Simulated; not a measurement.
# Sm2Cu2Ga6, PBE: a self-consistent calculation at fixed positions

Program: an electronic-structure code (development build), plane waves with its own PAW datasets. The cell is strained, with displaced atoms. It was generated, and needn't be a real material.

## Input

Lengths are in Å, energies in eV and positions fractional. Keys for the starting density, mixing and convergence are left out.

```yaml
crystal:
  lattice:
    - [-2.146895, 2.272011, 5.30751]
    - [4.206301, 0.113805, -0.079019]
    - [0.22761, 8.454162, 0.338182]
  atoms:
    - { symbol: Sm, position: [0.30998, 0.154449, 0.941451], spin: 5.0 }
    - { symbol: Sm, position: [0.267899, 0.122659, 0.441639], spin: -5.0 }
    - { symbol: Cu, position: [0.028927, 0.478623, 0.259198], spin: 1.0 }
    - { symbol: Cu, position: [0.061013, 0.520253, 0.730177], spin: -1.0 }
    - { symbol: Ga, position: [0.791532, 0.406112, 0.56321] }
    - { symbol: Ga, position: [0.792747, 0.381221, 0.081732] }
    - { symbol: Ga, position: [0.856652, 0.941434, 0.301991] }
    - { symbol: Ga, position: [0.798446, 0.956604, 0.801963] }
    - { symbol: Ga, position: [0.492037, 0.735435, 0.622664] }
    - { symbol: Ga, position: [0.502706, 0.745654, 0.131871] }
kpoints:
  mp_grid: { grid: [4, 5, 3], shift: [0.0, 0.0, 0.5] }
magnetization:
  spin_polarized: true
scf:
  occupations: { method: fermi_dirac, width: 0.0115 }
hamiltonian:
  pseudopotentials: { kind: paw }
  xc: pbe
basis:
  ecutwfc: 420
```

## Result

- Free energy: -52440.5189 eV per cell, -5244.0519 eV per atom (its zero depends on the PAW datasets)
- Energy extrapolated to zero smearing: -52440.5148 eV per cell
- Valence electrons: 148
- k-points at the start of the run: 31
- Spin: collinear
- Total spin moment of the cell: about 0.0 μB

Electrons near each atom are the smooth valence density's integral over a sphere (radii in Å: Sm 1.40, Cu 1.40, Ga 1.40). The spheres may overlap, only waves up to 11 Å⁻¹ are summed, and the values aren't ionic charges. The spin moments are the program's own, from other spheres that don't overlap.

| Atom | Electrons | Spin moment, μB |
|---|---|---|
| Sm 1 | 13.75 | 5.56 |
| Sm 2 | 13.80 | -5.52 |
| Cu 3 | 19.11 | 0.00 |
| Cu 4 | 18.85 | 0.00 |
| Ga 5 | 12.24 | 0.00 |
| Ga 6 | 12.12 | -0.01 |
| Ga 7 | 12.43 | 0.00 |
| Ga 8 | 12.19 | 0.00 |
| Ga 9 | 12.29 | 0.00 |
| Ga 10 | 12.22 | 0.00 |

Long-wave Fourier components of the smooth valence density, as its integral over the cell times exp(-iG·r), in electrons:

| h k l | d, Å | Re | Im |
|---|---|---|---|
| 0 0 1 | 7.583 | -4.43 | -1.84 |
| 1 0 1 | 5.564 | -4.04 | -3.28 |
| 1 0 0 | 5.168 | 20.6 | 7.14 |
| 1 0 2 | 4.018 | -20.7 | 7.90 |
| 1 -1 0 | 3.948 | -19.4 | 13.9 |
| 0 1 0 | 3.835 | -15.9 | -2.12 |
| 0 0 2 | 3.792 | -20.0 | -11.9 |
| 0 1 1 | 3.780 | -0.32 | -3.12 |
| 1 -1 1 | 3.666 | -0.92 | -1.13 |
| 1 0 -1 | 3.595 | -8.47 | 6.88 |
| 1 -1 -1 | 3.358 | 2.41 | 3.00 |
| 0 1 -1 | 3.150 | 6.48 | -2.37 |
| 0 1 2 | 3.061 | 29.8 | 10.7 |
| 1 -1 2 | 2.893 | 27.2 | -8.07 |

This state isn't known to be the ground state. An open f shell has many self-consistent states, and a run often ends in a higher one.
